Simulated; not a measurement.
# KGd, PBE: a self-consistent calculation at fixed positions

Program: an electronic-structure code (development build), plane waves with its own PAW datasets. The cell is a known structure type with other elements put in, then strained and with its atoms displaced. It was generated, and needn't be a real material.

## Input

Lengths are in Å, energies in eV and positions fractional. Keys for the starting density, mixing and convergence are left out.

```yaml
crystal:
  lattice:
    - [4.070768, -0.016154, 0.062097]
    - [-0.016154, 4.159153, -0.095931]
    - [0.062097, -0.095931, 3.858824]
  atoms:
    - { symbol: K, position: [0.979568, 0.998172, 0.014648] }
    - { symbol: Gd, position: [0.482856, 0.515008, 0.459192] }
kpoints:
  mp_grid: { grid: [5, 4, 5], shift: [0.5, 0.5, 0.0] }
magnetization:
  spin_polarized: false
scf:
  occupations: { method: fermi_dirac }
  lower_state_search: "off"
hamiltonian:
  pseudopotentials: { kind: paw }
  xc: pbe
basis:
  ecutwfc: 420
```

## Result

- Free energy: -10861.1570 eV per cell, -5430.5785 eV per atom (its zero depends on the PAW datasets)
- Energy extrapolated to zero smearing: -10860.6751 eV per cell
- Valence electrons: 27
- k-points at the start of the run: 50
- Spin: not polarised

Electrons near each atom are the smooth valence density's integral over a sphere (radii in Å: K 1.40, Gd 1.40). The spheres may overlap, only waves up to 11 Å⁻¹ are summed, and the values aren't ionic charges.

| Atom | Electrons |
|---|---|
| K 1 | 7.99 |
| Gd 2 | 15.88 |

Long-wave Fourier components of the smooth valence density, as its integral over the cell times exp(-iG·r), in electrons:

| h k l | d, Å | Re | Im |
|---|---|---|---|
| 0 1 0 | 4.155 | -6.73 | 1.30 |
| 1 0 0 | 4.069 | -6.69 | -0.59 |
| 0 0 1 | 3.854 | -6.11 | -3.72 |
| 1 -1 0 | 2.917 | 14.9 | 2.63 |
| 1 1 0 | 2.898 | 15.0 | 0.80 |
| 0 1 -1 | 2.896 | 14.4 | -3.03 |
| 1 0 1 | 2.843 | 14.2 | 3.77 |
| 0 1 1 | 2.761 | 14.3 | 1.22 |
| 1 0 -1 | 2.756 | 14.2 | -0.46 |
| 1 -1 1 | 2.391 | -3.69 | -3.67 |
| 1 1 -1 | 2.329 | -4.30 | 2.86 |
| 1 1 1 | 2.304 | -4.11 | -2.00 |
| 1 -1 -1 | 2.266 | -4.39 | 1.20 |
| 0 2 0 | 2.078 | 10.2 | -1.28 |

This state isn't known to be the ground state.
